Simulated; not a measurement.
# Fe4B2, revPBE: a self-consistent calculation at fixed positions

Program: an electronic-structure code (development build), plane waves with its own PAW datasets. The cell matches entry 1010030 of the Crystallography Open Database, at 1.016 times its volume per atom.

## Input

Lengths are in Å, energies in eV and positions fractional. Keys for the starting density, mixing and convergence are left out.

```yaml
crystal:
  lattice:
    - [-2.55248932, 2.55248932, 2.12271808]
    - [2.55248932, -2.55248932, 2.12271808]
    - [2.55248932, 2.55248932, -2.12271808]
  atoms:
    - { symbol: Fe, position: [0.3667, 0.3667, 0.3334] }
    - { symbol: Fe, position: [0.6333, 0.9667, 0.0] }
    - { symbol: Fe, position: [0.0333, 0.0333, 0.6666] }
    - { symbol: Fe, position: [0.9667, 0.6333, 0.0] }
    - { symbol: B, position: [0.0, 0.0, 0.0] }
    - { symbol: B, position: [0.5, 0.5, 0.0] }
kpoints:
  mp_grid: { grid: [6, 6, 5], shift: [0.0, 0.0, 0.5] }
magnetization:
  spin_polarized: false
scf:
  occupations: { method: fermi_dirac, width: 0.0306 }
  lower_state_search: "off"
hamiltonian:
  pseudopotentials: { kind: paw }
  xc: revpbe
basis:
  ecutwfc: 420
```

## Result

- Free energy: -18233.6203 eV per cell, -3038.9367 eV per atom (its zero depends on the PAW datasets)
- Energy extrapolated to zero smearing: -18233.6061 eV per cell
- Valence electrons: 70
- k-points at the start of the run: 55
- Spin: not polarised

Electrons near each atom are the smooth valence density's integral over a sphere (radii in Å: Fe 1.40, B 1.15). The spheres may overlap, only waves up to 11 Å⁻¹ are summed, and the values aren't ionic charges.

| Atom | Electrons |
|---|---|
| Fe 1 | 17.23 |
| Fe 2 | 17.23 |
| Fe 3 | 17.23 |
| Fe 4 | 17.23 |
| B 5 | 9.42 |
| B 6 | 4.45 |

Long-wave Fourier components of the smooth valence density, as its integral over the cell times exp(-iG·r), in electrons:

| h k l | d, Å | Re | Im |
|---|---|---|---|
| 0 0 1 | 3.610 | 16.3 | 0.00 |
| 1 -1 0 | 3.610 | 16.3 | 0.00 |
| 0 1 0 | 3.264 | 7.59 | 0.00 |
| 0 1 -1 | 3.264 | 7.59 | 0.00 |
| 1 0 0 | 3.264 | 7.59 | 0.00 |
| 1 0 -1 | 3.264 | 7.59 | 0.00 |
| 1 -1 1 | 2.553 | -18.1 | 0.00 |
| 1 -1 -1 | 2.553 | -18.1 | 0.00 |
| 1 1 -1 | 2.123 | -27.1 | 0.00 |
| 0 1 1 | 2.011 | -2.46 | 24.2 |
| 0 1 -2 | 2.011 | -2.46 | 24.2 |
| 1 0 1 | 2.011 | -2.46 | 24.2 |
| 1 0 -2 | 2.011 | -2.46 | 24.2 |
| 1 -2 0 | 2.011 | -2.46 | 24.2 |

This state isn't known to be the ground state.
